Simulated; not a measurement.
# Cu2F4, PBE +U: a self-consistent calculation at fixed positions

Program: an electronic-structure code (development build), plane waves with its own PAW datasets. The cell is a known structure type with other elements put in, at an estimated volume. It was generated, and needn't be a real material.

## Input

Lengths are in Å, energies in eV and positions fractional. Keys for the starting density, mixing and convergence are left out.

```yaml
crystal:
  lattice:
    - [4.77876997, 0.0, 0.0]
    - [0.0, 4.77876997, 0.0]
    - [0.0, 0.0, 3.14133245]
  atoms:
    - { symbol: Cu, position: [0.0, 0.0, 0.0], spin: 1.0 }
    - { symbol: Cu, position: [0.5, 0.5, 0.5], spin: 1.0 }
    - { symbol: F, position: [0.304, 0.304, 0.0] }
    - { symbol: F, position: [0.696, 0.696, 0.0] }
    - { symbol: F, position: [0.804, 0.196, 0.5] }
    - { symbol: F, position: [0.196, 0.804, 0.5] }
kpoints:
  mp_grid: { grid: [4, 4, 6], shift: [0.0, 0.0, 0.5] }
magnetization:
  spin_polarized: true
scf:
  occupations: { method: gaussian, width: 0.0826 }
hamiltonian:
  pseudopotentials: { kind: paw }
  xc: pbe
  hubbard:
    projectors: all-electron-ortho-atomic
    sites: [{ species: Cu, l: d, u_eff: 2.61 }]
basis:
  ecutwfc: 420
```

## Result

- Free energy: -16480.4751 eV per cell, -2746.7458 eV per atom (its zero depends on the PAW datasets)
- Energy extrapolated to zero smearing: -16480.4737 eV per cell
- Valence electrons: 66
- k-points at the start of the run: 18
- Spin: collinear
- Total spin moment of the cell: about 2.0 μB

Electrons near each atom are the smooth valence density's integral over a sphere (radii in Å: Cu 1.40, F 0.96). The spheres may overlap, only waves up to 11 Å⁻¹ are summed, and the values aren't ionic charges. The spin moments are the program's own, from other spheres that don't overlap.

| Atom | Electrons | Spin moment, μB |
|---|---|---|
| Cu 1 | 18.51 | 0.75 |
| Cu 2 | 18.51 | 0.75 |
| F 3 | 6.71 | 0.12 |
| F 4 | 6.71 | 0.12 |
| F 5 | 6.71 | 0.12 |
| F 6 | 6.71 | 0.12 |

Long-wave Fourier components of the smooth valence density, as its integral over the cell times exp(-iG·r), in electrons:

| h k l | d, Å | Re | Im |
|---|---|---|---|
| 1 1 0 | 3.379 | 32.6 | 0.00 |
| 1 -1 0 | 3.379 | 32.6 | 0.00 |
| 0 1 1 | 2.625 | 20.3 | 0.00 |
| 0 1 -1 | 2.625 | 20.3 | 0.00 |
| 1 0 1 | 2.625 | 20.3 | 0.00 |
| 1 0 -1 | 2.625 | 20.3 | 0.00 |
| 0 2 0 | 2.389 | 11.1 | 0.00 |
| 2 0 0 | 2.389 | 11.1 | 0.00 |
| 1 1 1 | 2.301 | -16.3 | 0.00 |
| 1 1 -1 | 2.301 | -16.3 | 0.00 |
| 1 -1 1 | 2.301 | 16.3 | 0.00 |
| 1 -1 -1 | 2.301 | 16.3 | 0.00 |
| 1 2 0 | 2.137 | 9.98 | 0.00 |
| 1 -2 0 | 2.137 | -9.98 | 0.00 |

This state isn't known to be the ground state.
